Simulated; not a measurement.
# Co8B2Y2, a composed functional: a self-consistent calculation at fixed positions

Program: an electronic-structure code (development build), plane waves with its own PAW datasets. The cell matches entry 1511072 of the Crystallography Open Database, at 1.008 times its volume per atom.

## Input

Lengths are in Å, energies in eV and positions fractional. Keys for the starting density, mixing and convergence are left out.

```yaml
crystal:
  lattice:
    - [5.032741, 0.0, 0.0]
    - [-2.51637, 4.358484, 0.0]
    - [0.0, 0.0, 6.910494]
  atoms:
    - { symbol: Co, position: [0.3333, 0.6667, 0.0] }
    - { symbol: Co, position: [0.6666, 0.3333, 0.0] }
    - { symbol: B, position: [0.3333, 0.6667, 0.5] }
    - { symbol: B, position: [0.6666, 0.3333, 0.5] }
    - { symbol: "Y", position: [0.0, 0.0, 0.5] }
    - { symbol: "Y", position: [0.0, 0.0, 0.0] }
    - { symbol: Co, position: [0.5, 0.0, 0.283] }
    - { symbol: Co, position: [0.5, 0.5, 0.283] }
    - { symbol: Co, position: [0.0, 0.5, 0.283] }
    - { symbol: Co, position: [0.0, 0.5, 0.717] }
    - { symbol: Co, position: [0.5, 0.5, 0.717] }
    - { symbol: Co, position: [0.5, 0.0, 0.717] }
kpoints:
  mp_grid: { grid: [4, 4, 3], shift: [0.0, 0.0, 0.5] }
magnetization:
  spin_polarized: false
scf:
  occupations: { method: fermi_dirac }
  lower_state_search: "off"
hamiltonian:
  pseudopotentials: { kind: paw }
  xc: { exchange: r2scan, correlation: pbe }
basis:
  ecutwfc: 500
```

## Result

- Free energy: -49079.4284 eV per cell, -4089.9524 eV per atom (its zero depends on the PAW datasets)
- Energy extrapolated to zero smearing: -49079.1469 eV per cell
- Valence electrons: 164
- k-points at the start of the run: 14
- Spin: not polarised

Electrons near each atom are the smooth valence density's integral over a sphere (radii in Å: Co 1.39, B 1.15, Y 1.40). The spheres may overlap, only waves up to 11 Å⁻¹ are summed, and the values aren't ionic charges.

| Atom | Electrons |
|---|---|
| Co 1 | 16.80 |
| Co 2 | 16.80 |
| B 3 | 3.04 |
| B 4 | 3.04 |
| Y 5 | 8.86 |
| Y 6 | 8.88 |
| Co 7 | 17.10 |
| Co 8 | 17.10 |
| Co 9 | 17.10 |
| Co 10 | 17.10 |
| Co 11 | 17.10 |
| Co 12 | 17.10 |

Long-wave Fourier components of the smooth valence density, as its integral over the cell times exp(-iG·r), in electrons:

| h k l | d, Å | Re | Im |
|---|---|---|---|
| 0 0 1 | 6.910 | 7.02 | 0.00 |
| 0 1 0 | 4.359 | -31.1 | 0.00 |
| 1 -1 0 | 4.359 | -31.1 | -0.01 |
| 1 0 0 | 4.359 | -31.1 | -0.01 |
| 0 1 1 | 3.687 | -6.34 | 0.00 |
| 0 1 -1 | 3.687 | -6.34 | 0.00 |
| 1 -1 1 | 3.687 | -6.35 | 0.00 |
| 1 -1 -1 | 3.687 | -6.35 | 0.00 |
| 1 0 1 | 3.687 | -6.35 | 0.00 |
| 1 0 -1 | 3.687 | -6.35 | 0.00 |
| 0 0 2 | 3.455 | -31.5 | 0.00 |
| 0 1 2 | 2.708 | 18.0 | 0.00 |
| 0 1 -2 | 2.708 | 18.0 | 0.00 |
| 1 0 2 | 2.708 | 18.0 | 0.00 |

This state isn't known to be the ground state.
